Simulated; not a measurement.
# Re4Mg4Ba2, r2SCAN: a self-consistent calculation at fixed positions

Program: an electronic-structure code (development build), plane waves with its own PAW datasets. The cell is a known structure type with other elements put in, at an estimated volume. It was generated, and needn't be a real material.

## Input

Lengths are in Å, energies in eV and positions fractional. Keys for the starting density, mixing and convergence are left out.

```yaml
crystal:
  lattice:
    - [4.553128, 0.0, 0.0]
    - [0.0, 4.553128, 0.0]
    - [0.0, 0.0, 11.027676]
  atoms:
    - { symbol: Re, position: [0.0, 0.5, 0.867] }
    - { symbol: Re, position: [0.5, 0.0, 0.133] }
    - { symbol: Mg, position: [0.0, 0.0, 0.0] }
    - { symbol: Mg, position: [0.5, 0.5, 0.0] }
    - { symbol: Mg, position: [0.0, 0.5, 0.631] }
    - { symbol: Mg, position: [0.5, 0.0, 0.369] }
    - { symbol: Ba, position: [0.0, 0.5, 0.253] }
    - { symbol: Ba, position: [0.5, 0.0, 0.747] }
    - { symbol: Re, position: [0.0, 0.0, 0.5] }
    - { symbol: Re, position: [0.5, 0.5, 0.5] }
kpoints:
  mp_grid: { grid: [4, 4, 2], shift: [0.0, 0.0, 0.0] }
magnetization:
  spin_polarized: false
scf:
  occupations: { method: fermi_dirac }
  lower_state_search: "off"
hamiltonian:
  pseudopotentials: { kind: paw }
  xc: r2scan
basis:
  ecutwfc: 500
```

## Result

- Free energy: -63144.4271 eV per cell, -6314.4427 eV per atom (its zero depends on the PAW datasets)
- Energy extrapolated to zero smearing: -63144.1402 eV per cell
- Valence electrons: 120
- k-points at the start of the run: 12
- Spin: not polarised

Electrons near each atom are the smooth valence density's integral over a sphere (radii in Å: Re 1.40, Mg 1.40, Ba 1.40). The spheres may overlap, only waves up to 11 Å⁻¹ are summed, and the values aren't ionic charges.

| Atom | Electrons |
|---|---|
| Re 1 | 13.57 |
| Re 2 | 13.57 |
| Mg 3 | 9.22 |
| Mg 4 | 9.22 |
| Mg 5 | 9.41 |
| Mg 6 | 9.41 |
| Ba 7 | 7.41 |
| Ba 8 | 7.41 |
| Re 9 | 13.38 |
| Re 10 | 13.38 |

Long-wave Fourier components of the smooth valence density, as its integral over the cell times exp(-iG·r), in electrons:

| h k l | d, Å | Re | Im |
|---|---|---|---|
| 0 0 1 | 11.028 | -3.57 | 0.00 |
| 0 0 2 | 5.514 | 24.7 | 0.00 |
| 0 1 1 | 4.208 | 0.00 | -17.2 |
| 0 1 -1 | 4.208 | 0.00 | 17.2 |
| 1 0 1 | 4.208 | 0.00 | 17.2 |
| 1 0 -1 | 4.208 | 0.00 | -17.2 |
| 0 0 3 | 3.676 | -7.57 | 0.00 |
| 0 1 2 | 3.511 | 0.00 | -4.25 |
| 0 1 -2 | 3.511 | 0.00 | 4.25 |
| 1 0 2 | 3.511 | 0.00 | 4.25 |
| 1 0 -2 | 3.511 | 0.00 | -4.25 |
| 1 1 0 | 3.220 | -7.86 | 0.00 |
| 1 -1 0 | 3.220 | -7.86 | 0.00 |
| 1 1 1 | 3.091 | -3.98 | 0.00 |

This state isn't known to be the ground state.
